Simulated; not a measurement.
# YbBi3, a composed functional: a self-consistent calculation at fixed positions

Program: an electronic-structure code (development build), plane waves with its own PAW datasets. The cell is a known structure type with other elements put in, then strained and with its atoms displaced. It was generated, and needn't be a real material.

## Input

Lengths are in Å, energies in eV and positions fractional. Keys for the starting density, mixing and convergence are left out.

```yaml
crystal:
  lattice:
    - [4.938199, 0.038837, -0.137716]
    - [0.038837, 4.690347, -0.058664]
    - [-0.137716, -0.058664, 4.684096]
  atoms:
    - { symbol: Yb, position: [0.008596, 0.022318, 0.968238] }
    - { symbol: Bi, position: [0.980798, 0.488629, 0.560497] }
    - { symbol: Bi, position: [0.510172, 0.910428, 0.505827] }
    - { symbol: Bi, position: [0.54676, 0.487632, 0.033292] }
kpoints:
  mp_grid: { grid: [4, 4, 4], shift: [0.5, 0.5, 0.5] }
magnetization:
  spin_polarized: false
scf:
  occupations: { method: fermi_dirac }
  lower_state_search: "off"
hamiltonian:
  pseudopotentials: { kind: paw }
  xc: { exchange: pbe, correlation: lda }
basis:
  ecutwfc: 420
```

## Result

- Free energy: -51360.4740 eV per cell, -12840.1185 eV per atom (its zero depends on the PAW datasets)
- Energy extrapolated to zero smearing: -51360.4221 eV per cell
- Valence electrons: 69
- k-points at the start of the run: 32
- Spin: not polarised

Electrons near each atom are the smooth valence density's integral over a sphere (radii in Å: Yb 1.40, Bi 1.40). The spheres may overlap, only waves up to 11 Å⁻¹ are summed, and the values aren't ionic charges.

| Atom | Electrons |
|---|---|
| Yb 1 | 22.15 |
| Bi 2 | 13.03 |
| Bi 3 | 13.00 |
| Bi 4 | 13.00 |

Long-wave Fourier components of the smooth valence density, as its integral over the cell times exp(-iG·r), in electrons:

| h k l | d, Å | Re | Im |
|---|---|---|---|
| 1 0 0 | 4.932 | 9.24 | 4.36 |
| 0 1 0 | 4.689 | 6.91 | 1.48 |
| 0 0 1 | 4.677 | 8.93 | 6.27 |
| 1 0 -1 | 3.494 | 9.23 | -8.40 |
| 1 1 0 | 3.424 | 9.34 | -11.4 |
| 1 -1 0 | 3.373 | 9.61 | 3.11 |
| 0 1 -1 | 3.353 | 8.59 | -9.54 |
| 1 0 1 | 3.301 | 9.69 | 8.18 |
| 0 1 1 | 3.272 | 9.35 | -4.80 |
| 1 1 -1 | 2.841 | 34.9 | 1.63 |
| 1 -1 -1 | 2.764 | 35.2 | -3.95 |
| 1 -1 1 | 2.708 | 32.9 | -6.06 |
| 1 1 1 | 2.690 | 34.8 | -0.98 |
| 2 0 0 | 2.466 | 31.7 | -4.27 |

This state isn't known to be the ground state.
